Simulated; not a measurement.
# Sb2Rb2Mn2, r2SCAN: a self-consistent calculation at fixed positions

Program: an electronic-structure code (development build), plane waves with its own PAW datasets. The cell is strained, with displaced atoms. It was generated, and needn't be a real material.

## Input

Lengths are in Å, energies in eV and positions fractional. Keys for the starting density, mixing and convergence are left out.

```yaml
crystal:
  lattice:
    - [4.631759, -0.005348, -0.003396]
    - [-0.005348, 4.642033, -0.001101]
    - [-0.006073, -0.001969, 8.281226]
  atoms:
    - { symbol: Sb, position: [0.03, 0.47631, 0.184708] }
    - { symbol: Sb, position: [0.555656, 0.014432, 0.804942] }
    - { symbol: Rb, position: [0.976401, 0.480085, 0.649064] }
    - { symbol: Rb, position: [0.491689, 0.988521, 0.366438] }
    - { symbol: Mn, position: [0.011493, 0.042627, 0.992673] }
    - { symbol: Mn, position: [0.516221, 0.499106, 0.003555] }
kpoints:
  mp_grid: { grid: [4, 4, 2], shift: [0.0, 0.0, 0.5] }
magnetization:
  spin_polarized: false
scf:
  occupations: { method: fermi_dirac }
  lower_state_search: "off"
hamiltonian:
  pseudopotentials: { kind: paw }
  xc: r2scan
basis:
  ecutwfc: 500
```

## Result

- Free energy: -27359.0349 eV per cell, -4559.8391 eV per atom (its zero depends on the PAW datasets)
- Energy extrapolated to zero smearing: -27358.8719 eV per cell
- Valence electrons: 78
- k-points at the start of the run: 16
- Spin: not polarised

Electrons near each atom are the smooth valence density's integral over a sphere (radii in Å: Sb 1.40, Rb 1.40, Mn 1.40). The spheres may overlap, only waves up to 11 Å⁻¹ are summed, and the values aren't ionic charges.

| Atom | Electrons |
|---|---|
| Sb 1 | 13.21 |
| Sb 2 | 13.20 |
| Rb 3 | 7.51 |
| Rb 4 | 7.49 |
| Mn 5 | 14.17 |
| Mn 6 | 14.10 |

Long-wave Fourier components of the smooth valence density, as the integral over the cell of the density times exp(-iG·r), in electrons:

| h k l | d, Å | Re | Im |
|---|---|---|---|
| 0 0 1 | 8.281 | 28.8 | 1.17 |
| 0 1 0 | 4.642 | -0.33 | -6.61 |
| 1 0 0 | 4.632 | 0.48 | 2.81 |
| 0 0 2 | 4.141 | 5.54 | -0.26 |
| 0 1 -1 | 4.050 | -1.98 | -16.6 |
| 0 1 1 | 4.048 | -1.05 | 8.31 |
| 1 0 -1 | 4.045 | 7.55 | 10.7 |
| 1 0 1 | 4.040 | -4.97 | -9.64 |
| 1 -1 0 | 3.283 | -6.02 | 6.62 |
| 1 1 0 | 3.275 | -6.13 | -2.03 |
| 0 1 -2 | 3.091 | 0.59 | -23.2 |
| 0 1 2 | 3.089 | -1.50 | 20.8 |
| 1 0 -2 | 3.089 | 1.96 | 17.7 |
| 1 0 2 | 3.085 | -2.58 | -19.9 |

This state isn't known to be the ground state. Spin polarisation was switched off, and a magnetic state may lie much lower.
